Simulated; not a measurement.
# ErNi2B2, r2SCAN0: a self-consistent calculation at fixed positions

Program: an electronic-structure code (development build), plane waves with its own PAW datasets. The cell is a known structure type with other elements put in, at an estimated volume. It was generated, and needn't be a real material.

## Input

Lengths are in Å, energies in eV and positions fractional. Keys for the starting density, mixing and convergence are left out.

```yaml
crystal:
  lattice:
    - [0.0, 3.63284, 0.0]
    - [3.63284, 0.0, 0.0]
    - [1.81642, 1.81642, -4.396058]
  atoms:
    - { symbol: Er, position: [0.0, 0.0, 0.0] }
    - { symbol: Ni, position: [0.75, 0.25, 0.5] }
    - { symbol: Ni, position: [0.25, 0.75, 0.5] }
    - { symbol: B, position: [0.3745, 0.3745, 0.251] }
    - { symbol: B, position: [0.6255, 0.6255, 0.749] }
kpoints:
  mp_grid: { grid: [3, 3, 3], shift: [0, 0, 0] }
magnetization:
  spin_polarized: false
scf:
  occupations: { method: gaussian, width: 0.0254 }
hamiltonian:
  pseudopotentials: { kind: paw }
  xc: r2scan0
basis:
  ecutwfc: 500
```

## Result

The hybrid ran on the mesh above. Its free energy and density were then corrected to a 5×5×4 mesh, by adding the change that an r2SCAN run showed between the two meshes.

- Free energy: -24089.3949 eV per cell, -4817.8790 eV per atom (its zero depends on the PAW datasets)
- Valence electrons: 64
- Spin: not polarised

Electrons near each atom are the smooth valence density's integral over a sphere (radii in Å: Er 1.40, Ni 1.38, B 1.15). The spheres may overlap, only waves up to 11 Å⁻¹ are summed, and the values aren't ionic charges.

| Atom | Electrons |
|---|---|
| Er 1 | 20.13 |
| Ni 2 | 18.25 |
| Ni 3 | 18.25 |
| B 4 | 2.73 |
| B 5 | 2.73 |

Long-wave Fourier components of the smooth valence density, as its integral over the cell times exp(-iG·r), in electrons:

| h k l | d, Å | Re | Im |
|---|---|---|---|
| 0 0 1 | 4.396 | -13.7 | 0.00 |
| 0 1 0 | 3.357 | 13.4 | 0.00 |
| 0 1 1 | 3.357 | 13.4 | 0.00 |
| 1 0 0 | 3.357 | 13.4 | 0.00 |
| 1 0 1 | 3.357 | 13.4 | 0.00 |
| 1 1 1 | 2.569 | -10.1 | 0.00 |
| 1 -1 0 | 2.569 | -10.1 | 0.00 |
| 0 1 2 | 2.281 | 12.8 | 0.00 |
| 0 1 -1 | 2.281 | 12.8 | 0.00 |
| 1 0 2 | 2.281 | 12.8 | 0.00 |
| 1 0 -1 | 2.281 | 12.8 | 0.00 |
| 1 1 0 | 2.218 | 34.2 | 0.00 |
| 1 1 2 | 2.218 | 34.2 | 0.00 |
| 1 -1 1 | 2.218 | 34.2 | 0.00 |

A later search on this cell and these settings reached a state 48 meV per atom lower, so the state above isn't the ground state.
